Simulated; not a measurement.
# Tl2Ba3Cl2O5, PBE: a self-consistent calculation at fixed positions

Program: an electronic-structure code (development build), plane waves with its own PAW datasets. The cell is a slab in vacuum. It was generated, and needn't be a real material.

## Input

Lengths are in Å, energies in eV and positions fractional. Keys for the starting density, mixing and convergence are left out.

```yaml
crystal:
  lattice:
    - [4.241315, 0.0, 0.0]
    - [1.650561, 13.05974, 0.0]
    - [0.0, 0.0, 20.87987987]
  atoms:
    - { symbol: Tl, position: [0.617078, 0.877912, 0.54364382] }
    - { symbol: Tl, position: [0.452279, 0.200856, 0.51168002] }
    - { symbol: Ba, position: [0.00274, 0.997813, 0.43437288] }
    - { symbol: Ba, position: [0.170384, 0.680165, 0.45545372] }
    - { symbol: Ba, position: [0.910371, 0.37828, 0.59290954] }
    - { symbol: Cl, position: [0.720595, 0.626777, 0.56793267] }
    - { symbol: Cl, position: [0.318148, 0.442828, 0.47850709] }
    - { symbol: O, position: [0.521088, 0.037112, 0.52335785] }
    - { symbol: O, position: [0.115471, 0.849957, 0.54013937] }
    - { symbol: O, position: [0.593512, 0.821953, 0.44138324] }
    - { symbol: O, position: [0.890074, 0.201204, 0.50652582] }
    - { symbol: O, position: [0.406534, 0.198878, 0.40709047] }
kpoints:
  mp_grid: { grid: [4, 2, 1], shift: [0.5, 0.0, 0.0] }
magnetization:
  spin_polarized: false
scf:
  occupations: { method: cold, width: 0.1469 }
  lower_state_search: "off"
hamiltonian:
  pseudopotentials: { kind: paw }
  xc: pbe
efield:
  axis: 3
  dipole_correction: true
  amplitude: 0.21
basis:
  ecutwfc: 420
```

## Result

- Free energy: -45733.7270 eV per cell, -3811.1439 eV per atom (its zero depends on the PAW datasets)
- Energy extrapolated to zero smearing: -45733.7399 eV per cell
- Valence electrons: 100
- k-points at the start of the run: 4
- Spin: not polarised

Electrons near each atom are the smooth valence density's integral over a sphere (radii in Å: Tl 1.40, Ba 1.40, Cl 1.28, O 0.95). The spheres may overlap, only waves up to 11 Å⁻¹ are summed, and the values aren't ionic charges.

| Atom | Electrons |
|---|---|
| Tl 1 | 11.38 |
| Tl 2 | 11.67 |
| Ba 3 | 7.31 |
| Ba 4 | 7.33 |
| Ba 5 | 7.30 |
| Cl 6 | 6.18 |
| Cl 7 | 6.18 |
| O 8 | 5.60 |
| O 9 | 5.56 |
| O 10 | 5.51 |
| O 11 | 5.62 |
| O 12 | 5.36 |

Long-wave Fourier components of the smooth valence density, as its integral over the cell times exp(-iG·r), in electrons:

| h k l | d, Å | Re | Im |
|---|---|---|---|
| 0 0 1 | 20.880 | -93.0 | 2.10 |
| 0 1 0 | 13.060 | 16.0 | -1.19 |
| 0 1 1 | 11.072 | -16.3 | -3.78 |
| 0 1 -1 | 11.072 | -15.4 | 5.33 |
| 0 0 2 | 10.440 | 74.2 | -3.79 |
| 0 1 2 | 8.155 | 15.8 | 6.39 |
| 0 1 -2 | 8.155 | 14.3 | -6.49 |
| 0 0 3 | 6.960 | -49.7 | 5.04 |
| 0 2 0 | 6.530 | -10.9 | 5.04 |
| 0 2 1 | 6.232 | 4.55 | -2.81 |
| 0 2 -1 | 6.232 | 15.9 | -5.72 |
| 0 1 3 | 6.142 | -14.2 | -4.15 |
| 0 1 -3 | 6.142 | -12.4 | 4.57 |
| 0 2 2 | 5.536 | 0.82 | -0.01 |

This state isn't known to be the ground state.
